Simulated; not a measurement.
# F6K2Ir, r2SCAN: a self-consistent calculation at fixed positions

Program: an electronic-structure code (development build), plane waves with its own PAW datasets. The cell is strained, with displaced atoms. It was generated, and needn't be a real material.

## Input

Lengths are in Å, energies in eV and positions fractional. Keys for the starting density, mixing and convergence are left out.

```yaml
crystal:
  lattice:
    - [5.968258, 0.059469, -0.023901]
    - [-2.932627, 5.024559, -0.020883]
    - [-0.019202, -0.030458, 4.600254]
  atoms:
    - { symbol: F, position: [0.162158, 0.835495, 0.221297] }
    - { symbol: F, position: [0.163261, 0.326423, 0.240217] }
    - { symbol: F, position: [0.671118, 0.839006, 0.223757] }
    - { symbol: F, position: [0.828279, 0.158141, 0.772834] }
    - { symbol: F, position: [0.327134, 0.176506, 0.776432] }
    - { symbol: F, position: [0.840292, 0.680884, 0.776828] }
    - { symbol: K, position: [0.340984, 0.673237, 0.693532] }
    - { symbol: K, position: [0.669005, 0.336673, 0.307846] }
    - { symbol: Ir, position: [0.999004, 0.996695, 0.014106] }
kpoints:
  mp_grid: { grid: [4, 4, 4], shift: [0.5, 0.5, 0.0] }
magnetization:
  spin_polarized: false
scf:
  occupations: { method: fermi_dirac, width: 0.0526 }
  lower_state_search: "off"
hamiltonian:
  pseudopotentials: { kind: paw }
  xc: r2scan
basis:
  ecutwfc: 500
```

## Result

- Free energy: -19896.2062 eV per cell, -2210.6896 eV per atom (its zero depends on the PAW datasets)
- Energy extrapolated to zero smearing: -19896.1495 eV per cell
- Valence electrons: 77
- k-points at the start of the run: 32
- Spin: not polarised

Electrons near each atom are the smooth valence density's integral over a sphere (radii in Å: F 0.96, K 1.40, Ir 1.40). The spheres may overlap, only waves up to 11 Å⁻¹ are summed, and the values aren't ionic charges.

| Atom | Electrons |
|---|---|
| F 1 | 6.75 |
| F 2 | 6.73 |
| F 3 | 6.73 |
| F 4 | 6.70 |
| F 5 | 6.70 |
| F 6 | 6.74 |
| K 7 | 7.81 |
| K 8 | 7.81 |
| Ir 9 | 16.34 |

Long-wave Fourier components of the smooth valence density, as the integral over the cell of the density times exp(-iG·r), in electrons:

| h k l | d, Å | Re | Im |
|---|---|---|---|
| 1 0 0 | 5.184 | 13.6 | 0.40 |
| 1 -1 0 | 5.094 | 14.4 | 0.23 |
| 0 1 0 | 5.053 | 14.1 | 0.40 |
| 0 0 1 | 4.600 | 13.8 | -1.11 |
| 1 0 -1 | 3.464 | 14.2 | 1.74 |
| 0 1 -1 | 3.424 | 13.7 | 1.58 |
| 1 0 1 | 3.418 | 12.9 | -1.09 |
| 1 -1 -1 | 3.414 | 13.3 | -0.30 |
| 1 -1 1 | 3.413 | 13.7 | -1.28 |
| 0 1 1 | 3.380 | 14.2 | 0.25 |
| 2 -1 0 | 2.984 | 8.79 | -1.49 |
| 1 1 0 | 2.959 | 8.67 | 1.03 |
| 1 -2 0 | 2.909 | 8.44 | 0.81 |
| 2 0 0 | 2.592 | -10.8 | 0.10 |

This state isn't known to be the ground state.
